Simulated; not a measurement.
# Ca2Cu2F8, PBE: a self-consistent calculation at fixed positions

Program: an electronic-structure code (development build), plane waves with its own PAW datasets. The cell matches entry 1534090 of the Crystallography Open Database, at 1.016 times its volume per atom.

## Input

Lengths are in Å, energies in eV and positions fractional. Keys for the starting density, mixing and convergence are left out.

```yaml
crystal:
  lattice:
    - [0.0, 5.406247, 0.0]
    - [5.406247, 0.0, 0.0]
    - [2.703124, 2.703124, -5.188067]
  atoms:
    - { symbol: Ca, position: [0.25, 0.25, 0.5] }
    - { symbol: Ca, position: [0.75, 0.75, 0.5] }
    - { symbol: Cu, position: [0.5, 0.0, 0.0] }
    - { symbol: Cu, position: [0.0, 0.5, 0.0] }
    - { symbol: F, position: [0.8038, 0.3038, 0.7438] }
    - { symbol: F, position: [0.3038, 0.4524, 0.7438] }
    - { symbol: F, position: [0.4524, 0.9524, 0.7438] }
    - { symbol: F, position: [0.9524, 0.8038, 0.7438] }
    - { symbol: F, position: [0.6962, 0.5476, 0.2562] }
    - { symbol: F, position: [0.1962, 0.6962, 0.2562] }
    - { symbol: F, position: [0.0476, 0.1962, 0.2562] }
    - { symbol: F, position: [0.5476, 0.0476, 0.2562] }
kpoints:
  mp_grid: { grid: [4, 4, 4], shift: [0.0, 0.0, 0.5] }
magnetization:
  spin_polarized: false
scf:
  occupations: { method: gaussian, width: 0.0347 }
  lower_state_search: "off"
hamiltonian:
  pseudopotentials: { kind: paw }
  xc: pbe
basis:
  ecutwfc: 420
```

## Result

- Free energy: -23360.8457 eV per cell, -1946.7371 eV per atom (its zero depends on the PAW datasets)
- Energy extrapolated to zero smearing: -23360.8379 eV per cell
- Valence electrons: 114
- k-points at the start of the run: 11
- Spin: not polarised

Electrons near each atom are the smooth valence density's integral over a sphere (radii in Å: Ca 1.40, Cu 1.40, F 0.96). The spheres may overlap, only waves up to 11 Å⁻¹ are summed, and the values aren't ionic charges.

| Atom | Electrons |
|---|---|
| Ca 1 | 8.54 |
| Ca 2 | 8.54 |
| Cu 3 | 19.08 |
| Cu 4 | 19.08 |
| F 5 | 6.72 |
| F 6 | 6.72 |
| F 7 | 6.72 |
| F 8 | 6.72 |
| F 9 | 6.72 |
| F 10 | 6.72 |
| F 11 | 6.72 |
| F 12 | 6.72 |

Long-wave Fourier components of the smooth valence density, as its integral over the cell times exp(-iG·r), in electrons:

| h k l | d, Å | Re | Im |
|---|---|---|---|
| 0 0 1 | 5.188 | 16.3 | 0.00 |
| 1 1 1 | 3.823 | -28.0 | 0.00 |
| 1 -1 0 | 3.823 | -28.0 | 0.00 |
| 1 1 0 | 3.078 | -40.3 | 0.00 |
| 1 -1 1 | 3.078 | -40.3 | 0.00 |
| 1 1 2 | 3.078 | -40.3 | 0.00 |
| 1 -1 -1 | 3.078 | -40.3 | 0.00 |
| 0 2 1 | 2.703 | 13.1 | 0.00 |
| 2 0 1 | 2.703 | 13.1 | 0.00 |
| 0 0 2 | 2.594 | -3.29 | 0.00 |
| 0 2 0 | 2.397 | 17.4 | 0.00 |
| 2 0 2 | 2.397 | 17.4 | 0.00 |
| 0 2 2 | 2.397 | 17.4 | 0.00 |
| 2 0 0 | 2.397 | 17.4 | 0.00 |

This state isn't known to be the ground state.
